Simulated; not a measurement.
# Sc2Si2O7, LDA: a self-consistent calculation at fixed positions

Program: an electronic-structure code (development build), plane waves with its own PAW datasets. The cell matches entry 1011147 of the Crystallography Open Database, at 1.013 times its volume per atom.

## Input

Lengths are in Å, energies in eV and positions fractional. Keys for the starting density, mixing and convergence are left out.

```yaml
crystal:
  lattice:
    - [3.293833, 4.308093, 0.0]
    - [3.293833, -4.308093, 0.0]
    - [1.081281, 0.0, -4.635548]
  atoms:
    - { symbol: Sc, position: [0.3, 0.7, 0.5] }
    - { symbol: Sc, position: [0.7, 0.3, 0.5] }
    - { symbol: Si, position: [0.222, 0.222, 0.064] }
    - { symbol: Si, position: [0.778, 0.778, 0.936] }
    - { symbol: O, position: [0.0, 0.0, 0.0] }
    - { symbol: O, position: [0.403, 0.403, 0.767] }
    - { symbol: O, position: [0.597, 0.597, 0.233] }
    - { symbol: O, position: [0.4, 0.1, 0.269] }
    - { symbol: O, position: [0.9, 0.6, 0.731] }
    - { symbol: O, position: [0.6, 0.9, 0.731] }
    - { symbol: O, position: [0.1, 0.4, 0.269] }
kpoints:
  mp_grid: { grid: [4, 4, 4], shift: [0.0, 0.0, 0.0] }
magnetization:
  spin_polarized: false
scf:
  occupations: { method: fermi_dirac, width: 0.1241 }
  lower_state_search: "off"
hamiltonian:
  pseudopotentials: { kind: paw }
  xc: lda
basis:
  ecutwfc: 420
```

## Result

- Free energy: -9299.3551 eV per cell, -845.3959 eV per atom (its zero depends on the PAW datasets)
- Energy extrapolated to zero smearing: -9299.3551 eV per cell
- Valence electrons: 72
- k-points at the start of the run: 24
- Spin: not polarised

Electrons near each atom are the smooth valence density's integral over a sphere (radii in Å: Sc 1.40, Si 1.40, O 0.95). The spheres may overlap, only waves up to 11 Å⁻¹ are summed, and the values aren't ionic charges.

| Atom | Electrons |
|---|---|
| Sc 1 | 9.69 |
| Sc 2 | 9.69 |
| Si 3 | 7.31 |
| Si 4 | 7.31 |
| O 5 | 6.04 |
| O 6 | 5.83 |
| O 7 | 5.83 |
| O 8 | 5.79 |
| O 9 | 5.79 |
| O 10 | 5.79 |
| O 11 | 5.79 |

Long-wave Fourier components of the smooth valence density, as its integral over the cell times exp(-iG·r), in electrons:

| h k l | d, Å | Re | Im |
|---|---|---|---|
| 0 1 0 | 5.146 | -8.14 | 0.00 |
| 1 0 0 | 5.146 | -8.14 | 0.00 |
| 0 0 1 | 4.636 | -8.64 | 0.00 |
| 1 -1 0 | 4.308 | 0.41 | 0.00 |
| 0 1 1 | 3.806 | 1.94 | 0.00 |
| 1 0 1 | 3.806 | 1.94 | 0.00 |
| 1 1 0 | 3.208 | 0.03 | 0.00 |
| 0 1 -1 | 3.169 | 14.6 | 0.00 |
| 1 0 -1 | 3.169 | 14.6 | 0.00 |
| 1 -1 1 | 3.156 | 18.7 | 0.00 |
| 1 -1 -1 | 3.156 | 18.7 | 0.00 |
| 1 1 1 | 2.973 | -15.6 | 0.00 |
| 1 -2 0 | 2.621 | 6.62 | 0.00 |
| 2 -1 0 | 2.621 | 6.62 | 0.00 |

This state isn't known to be the ground state.
